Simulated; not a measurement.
# PbGeS4Li2, r2SCAN: a self-consistent calculation at fixed positions

Program: an electronic-structure code (development build), plane waves with its own PAW datasets. The cell is strained, with displaced atoms. It was generated, and needn't be a real material.

## Input

Lengths are in Å, energies in eV and positions fractional. Keys for the starting density, mixing and convergence are left out.

```yaml
crystal:
  lattice:
    - [-3.142177, 3.175306, 3.727953]
    - [3.201142, -3.284144, 3.868988]
    - [3.183416, 3.325383, -3.819429]
  atoms:
    - { symbol: Pb, position: [0.009629, 0.003287, 0.964862] }
    - { symbol: Ge, position: [0.47143, 0.472264, 0.975933] }
    - { symbol: S, position: [0.45318, 0.460012, 0.582522] }
    - { symbol: S, position: [0.516608, 0.156403, 0.98051] }
    - { symbol: S, position: [0.85384, 0.883074, 0.388137] }
    - { symbol: S, position: [0.138438, 0.508605, 0.989923] }
    - { symbol: Li, position: [0.704521, 0.218489, 0.447357] }
    - { symbol: Li, position: [0.271016, 0.759498, 0.516157] }
kpoints:
  mp_grid: { grid: [4, 4, 4], shift: [0.0, 0.0, 0.0] }
magnetization:
  spin_polarized: false
scf:
  occupations: { method: fermi_dirac, width: 0.0135 }
  lower_state_search: "off"
hamiltonian:
  pseudopotentials: { kind: paw }
  xc: r2scan
basis:
  ecutwfc: 500
```

## Result

- Free energy: -20263.6014 eV per cell, -2532.9502 eV per atom (its zero depends on the PAW datasets)
- Energy extrapolated to zero smearing: -20263.6014 eV per cell
- Valence electrons: 58
- k-points at the start of the run: 36
- Spin: not polarised

Electrons near each atom are the smooth valence density's integral over a sphere (radii in Å: Pb 1.40, Ge 1.40, S 1.32, Li 1.40). The spheres may overlap, only waves up to 11 Å⁻¹ are summed, and the values aren't ionic charges.

| Atom | Electrons |
|---|---|
| Pb 1 | 11.81 |
| Ge 2 | 13.84 |
| S 3 | 5.41 |
| S 4 | 5.70 |
| S 5 | 5.37 |
| S 6 | 5.60 |
| Li 7 | 2.99 |
| Li 8 | 2.89 |

Long-wave Fourier components of the smooth valence density, as its integral over the cell times exp(-iG·r), in electrons:

| h k l | d, Å | Re | Im |
|---|---|---|---|
| 0 1 -1 | 5.008 | -4.80 | -3.31 |
| 0 1 0 | 4.925 | -3.39 | -3.80 |
| 1 0 0 | 4.869 | -5.07 | -3.47 |
| 1 0 -1 | 4.849 | -4.58 | -3.53 |
| 0 0 1 | 4.584 | 18.4 | 3.59 |
| 1 -1 0 | 4.524 | 20.0 | 0.45 |
| 1 1 -1 | 3.797 | 7.77 | -0.35 |
| 1 -1 1 | 3.249 | 13.0 | 1.99 |
| 1 -1 -1 | 3.192 | 12.1 | -3.75 |
| 0 2 -1 | 2.954 | 18.1 | -6.72 |
| 1 1 -2 | 2.937 | 20.0 | 4.63 |
| 1 1 0 | 2.912 | 18.7 | 11.4 |
| 2 0 -1 | 2.865 | 19.1 | -7.92 |
| 0 1 -2 | 2.735 | -4.36 | -7.03 |

This state isn't known to be the ground state.
